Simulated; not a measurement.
# H2Ru3Er, PBE: a self-consistent calculation at fixed positions

Program: an electronic-structure code (development build), plane waves with its own PAW datasets. The cell is a known structure type with other elements put in, then strained and with its atoms displaced. It was generated, and needn't be a real material.

## Input

Lengths are in Å, energies in eV and positions fractional. Keys for the starting density, mixing and convergence are left out.

```yaml
crystal:
  lattice:
    - [2.843586, 4.683231, -0.12149]
    - [-2.880761, 4.704694, -0.105332]
    - [-0.008917, -0.072269, 3.053474]
  atoms:
    - { symbol: H, position: [0.311, 0.347886, 0.973482] }
    - { symbol: H, position: [0.650911, 0.628391, 0.944145] }
    - { symbol: Ru, position: [0.478006, 0.504155, 0.416154] }
    - { symbol: Ru, position: [0.460346, 0.003335, 0.45132] }
    - { symbol: Ru, position: [1.6e-05, 0.490612, 0.500232] }
    - { symbol: Er, position: [0.00542, 0.00202, 0.036508] }
kpoints:
  mp_grid: { grid: [4, 4, 6], shift: [0.0, 0.5, 0.5] }
magnetization:
  spin_polarized: false
scf:
  occupations: { method: fermi_dirac }
  lower_state_search: "off"
hamiltonian:
  pseudopotentials: { kind: paw }
  xc: pbe
basis:
  ecutwfc: 420
```

## Result

- Free energy: -29751.7557 eV per cell, -4958.6259 eV per atom (its zero depends on the PAW datasets)
- Energy extrapolated to zero smearing: -29751.4042 eV per cell
- Valence electrons: 72
- k-points at the start of the run: 48
- Spin: not polarised

Electrons near each atom are the smooth valence density's integral over a sphere (radii in Å: H 0.66, Ru 1.40, Er 1.40). The spheres may overlap, only waves up to 11 Å⁻¹ are summed, and the values aren't ionic charges.

| Atom | Electrons |
|---|---|
| H 1 | 0.58 |
| H 2 | 0.56 |
| Ru 3 | 15.03 |
| Ru 4 | 14.97 |
| Ru 5 | 14.98 |
| Er 6 | 20.11 |

Long-wave Fourier components of the smooth valence density, as its integral over the cell times exp(-iG·r), in electrons:

| h k l | d, Å | Re | Im |
|---|---|---|---|
| 0 1 0 | 4.903 | 4.26 | -1.02 |
| 1 0 0 | 4.869 | 5.00 | -5.77 |
| 1 1 0 | 4.690 | 4.91 | -3.22 |
| 0 0 1 | 3.051 | -12.1 | -10.9 |
| 1 -1 0 | 2.862 | 6.16 | -0.67 |
| 1 2 0 | 2.753 | 5.93 | -2.08 |
| 2 1 0 | 2.735 | 5.05 | 0.59 |
| 1 0 -1 | 2.621 | 20.3 | -0.99 |
| 1 1 -1 | 2.615 | 21.5 | 5.69 |
| 0 1 -1 | 2.614 | 19.8 | 1.78 |
| 0 1 1 | 2.568 | 19.4 | -1.26 |
| 1 0 1 | 2.551 | 17.1 | 5.77 |
| 1 1 1 | 2.503 | 20.3 | -3.84 |
| 0 2 0 | 2.452 | 35.4 | -0.17 |

This state isn't known to be the ground state.
